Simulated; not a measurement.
# Fe5N2, PBEsol: a self-consistent calculation at fixed positions

Program: an electronic-structure code (development build), plane waves with its own PAW datasets. The cell is a crystal's, with a point defect. It was generated, and needn't be a real material.

## Input

Lengths are in Å, energies in eV and positions fractional. Keys for the starting density, mixing and convergence are left out.

```yaml
crystal:
  lattice:
    - [4.768794, 0.029927, -0.034118]
    - [-2.35848, 4.065786, 0.053825]
    - [-0.031418, 0.039094, 4.360212]
  atoms:
    - { symbol: Fe, position: [0.318819, 0.340673, 0.244536] }
    - { symbol: Fe, position: [0.722486, 0.015115, 0.230175] }
    - { symbol: Fe, position: [0.010571, 0.702148, 0.237446] }
    - { symbol: Fe, position: [0.629624, 0.685181, 0.761542] }
    - { symbol: Fe, position: [0.021366, 0.312986, 0.736656] }
    - { symbol: "N", position: [0.33468, 0.671896, 0.494274] }
    - { symbol: "N", position: [0.723171, 0.360159, 0.995788] }
kpoints:
  mp_grid: { grid: [4, 5, 4], shift: [0.0, 0.5, 0.5] }
magnetization:
  spin_polarized: false
scf:
  occupations: { method: fermi_dirac }
  lower_state_search: "off"
hamiltonian:
  pseudopotentials: { kind: paw }
  xc: pbesol
basis:
  ecutwfc: 420
```

## Result

- Free energy: -22998.4351 eV per cell, -3285.4907 eV per atom (its zero depends on the PAW datasets)
- Energy extrapolated to zero smearing: -22998.1829 eV per cell
- Valence electrons: 90
- k-points at the start of the run: 40
- Spin: not polarised

Electrons near each atom are the smooth valence density's integral over a sphere (radii in Å: Fe 1.40, N 1.02). The spheres may overlap, only waves up to 11 Å⁻¹ are summed, and the values aren't ionic charges.

| Atom | Electrons |
|---|---|
| Fe 1 | 15.96 |
| Fe 2 | 16.09 |
| Fe 3 | 16.07 |
| Fe 4 | 16.19 |
| Fe 5 | 16.10 |
| N 6 | 5.02 |
| N 7 | 4.91 |

Long-wave Fourier components of the smooth valence density, as its integral over the cell times exp(-iG·r), in electrons:

| h k l | d, Å | Re | Im |
|---|---|---|---|
| 0 0 1 | 4.359 | 3.05 | -13.3 |
| 1 0 0 | 4.140 | 6.73 | 8.44 |
| 1 -1 0 | 4.094 | 9.16 | 19.8 |
| 0 1 0 | 4.080 | -12.5 | 0.61 |
| 1 -1 -1 | 3.017 | 13.1 | -8.78 |
| 1 0 -1 | 3.007 | 6.91 | 9.00 |
| 0 1 1 | 3.006 | 0.84 | -14.0 |
| 1 0 1 | 2.997 | -6.76 | 6.51 |
| 1 -1 1 | 2.953 | -12.4 | -1.79 |
| 0 1 -1 | 2.952 | 0.03 | 7.13 |
| 2 -1 0 | 2.384 | -20.8 | -9.58 |
| 1 1 0 | 2.376 | -12.1 | 8.61 |
| 1 -2 0 | 2.350 | -20.3 | 6.84 |
| 0 0 2 | 2.180 | -40.0 | -4.23 |

This state isn't known to be the ground state.
